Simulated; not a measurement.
# ScF6Pd, r2SCAN0: a self-consistent calculation at fixed positions

Program: an electronic-structure code (development build), plane waves with its own PAW datasets. The cell is a known structure type with other elements put in, then strained and with its atoms displaced. It was generated, and needn't be a real material.

## Input

Lengths are in Å, energies in eV and positions fractional. Keys for the starting density, mixing and convergence are left out.

```yaml
crystal:
  lattice:
    - [5.015555, 0.003375, 0.011125]
    - [-2.504855, 4.368169, 0.008682]
    - [0.007625, -2.89908, 4.325075]
  atoms:
    - { symbol: Sc, position: [0.023736, 0.988471, 0.007327] }
    - { symbol: F, position: [0.246495, 0.907599, 0.722066] }
    - { symbol: F, position: [0.822575, 0.053935, 0.759125] }
    - { symbol: F, position: [0.601471, 0.499853, 0.749806] }
    - { symbol: F, position: [0.741091, 0.135217, 0.247117] }
    - { symbol: F, position: [0.171576, 0.917149, 0.296301] }
    - { symbol: F, position: [0.368777, 0.435108, 0.193046] }
    - { symbol: Pd, position: [0.482281, 0.945085, 0.466502] }
kpoints:
  mp_grid: { grid: [3, 3, 3], shift: [0, 0, 0] }
magnetization:
  spin_polarized: false
scf:
  occupations: { method: fermi_dirac }
hamiltonian:
  pseudopotentials: { kind: paw }
  xc: r2scan0
basis:
  ecutwfc: 500
```

## Result

The hybrid ran on the mesh above. Its free energy and density were then corrected to a 4×5×4 mesh, by adding the change that an r2SCAN run showed between the two meshes.

- Free energy: -13981.7498 eV per cell, -1747.7187 eV per atom (its zero depends on the PAW datasets)
- Valence electrons: 71
- k-points at the start of the run: 14
- Spin: not polarised

Electrons near each atom are the smooth valence density's integral over a sphere (radii in Å: Sc 1.40, F 0.96, Pd 1.40). The spheres may overlap, only waves up to 11 Å⁻¹ are summed, and the values aren't ionic charges.

| Atom | Electrons |
|---|---|
| Sc 1 | 11.16 |
| F 2 | 6.93 |
| F 3 | 6.86 |
| F 4 | 6.77 |
| F 5 | 6.81 |
| F 6 | 6.98 |
| F 7 | 6.90 |
| Pd 8 | 18.56 |

Long-wave Fourier components of the smooth valence density, as its integral over the cell times exp(-iG·r), in electrons:

| h k l | d, Å | Re | Im |
|---|---|---|---|
| 0 0 1 | 4.335 | -6.06 | -2.63 |
| 1 0 0 | 4.136 | -9.89 | -3.30 |
| 0 1 -1 | 4.134 | -4.65 | -4.32 |
| 1 -1 0 | 4.122 | -2.73 | -1.14 |
| 0 1 0 | 3.638 | 27.4 | 2.19 |
| 1 -1 1 | 3.615 | 25.0 | 3.89 |
| 1 0 -1 | 3.605 | 23.9 | 0.03 |
| 1 0 1 | 2.614 | 7.88 | 2.81 |
| 1 -1 -1 | 2.603 | 14.2 | -3.87 |
| 0 1 -2 | 2.600 | 10.1 | -2.03 |
| 1 1 -1 | 2.521 | 5.11 | 4.38 |
| 1 -2 1 | 2.518 | 3.14 | -1.03 |
| 2 -1 0 | 2.508 | -3.88 | -4.17 |
| 0 1 1 | 2.241 | -9.28 | -5.64 |

This state isn't known to be the ground state.
